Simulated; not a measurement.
# F6TiRb2K, PBE: a self-consistent calculation at fixed positions

Program: an electronic-structure code (development build), plane waves with its own PAW datasets. The cell matches entry 1540114 of the Crystallography Open Database, at 0.998 times its volume per atom.

## Input

Lengths are in Å, energies in eV and positions fractional. Keys for the starting density, mixing and convergence are left out.

```yaml
crystal:
  lattice:
    - [0.0, 4.452539, 4.452539]
    - [4.452539, 0.0, 4.452539]
    - [4.452539, 4.452539, 0.0]
  atoms:
    - { symbol: F, position: [0.7807, 0.2193, 0.2193] }
    - { symbol: F, position: [0.2193, 0.7807, 0.2193] }
    - { symbol: F, position: [0.2193, 0.7807, 0.7807] }
    - { symbol: F, position: [0.7807, 0.2193, 0.7807] }
    - { symbol: F, position: [0.2193, 0.2193, 0.7807] }
    - { symbol: F, position: [0.7807, 0.7807, 0.2193] }
    - { symbol: Ti, position: [0.0, 0.0, 0.0] }
    - { symbol: Rb, position: [0.25, 0.25, 0.25] }
    - { symbol: Rb, position: [0.75, 0.75, 0.75] }
    - { symbol: K, position: [0.5, 0.5, 0.5] }
kpoints:
  mp_grid: { grid: [4, 4, 4], shift: [0.0, 0.0, 0.0] }
magnetization:
  spin_polarized: false
scf:
  occupations: { method: fermi_dirac }
  lower_state_search: "off"
hamiltonian:
  pseudopotentials: { kind: paw }
  xc: pbe
basis:
  ecutwfc: 420
```

## Result

- Free energy: -15435.9234 eV per cell, -1543.5923 eV per atom (its zero depends on the PAW datasets)
- Energy extrapolated to zero smearing: -15435.7904 eV per cell
- Valence electrons: 81
- k-points at the start of the run: 8
- Spin: not polarised

Electrons near each atom are the smooth valence density's integral over a sphere (radii in Å: F 0.96, Ti 1.40, Rb 1.40, K 1.40). The spheres may overlap, only waves up to 11 Å⁻¹ are summed, and the values aren't ionic charges.

| Atom | Electrons |
|---|---|
| F 1 | 6.73 |
| F 2 | 6.73 |
| F 3 | 6.73 |
| F 4 | 6.73 |
| F 5 | 6.73 |
| F 6 | 6.73 |
| Ti 7 | 11.83 |
| Rb 8 | 7.44 |
| Rb 9 | 7.44 |
| K 10 | 7.95 |

Long-wave Fourier components of the smooth valence density, as its integral over the cell times exp(-iG·r), in electrons:

| h k l | d, Å | Re | Im |
|---|---|---|---|
| 0 0 1 | 5.141 | 10.1 | 0.00 |
| 0 1 0 | 5.141 | 10.1 | 0.00 |
| 1 0 0 | 5.141 | 10.1 | 0.00 |
| 1 1 1 | 5.141 | 10.1 | 0.00 |
| 0 1 1 | 4.452 | 17.4 | 0.00 |
| 1 0 1 | 4.452 | 17.4 | 0.00 |
| 1 1 0 | 4.452 | 17.4 | 0.00 |
| 1 2 1 | 3.148 | 12.0 | 0.00 |
| 2 1 1 | 3.148 | 12.0 | 0.00 |
| 0 1 -1 | 3.148 | 12.0 | 0.00 |
| 1 0 -1 | 3.148 | 12.0 | 0.00 |
| 1 1 2 | 3.148 | 12.0 | 0.00 |
| 1 -1 0 | 3.148 | 12.0 | 0.00 |
| 0 1 2 | 2.685 | 0.36 | 0.00 |

This state isn't known to be the ground state.
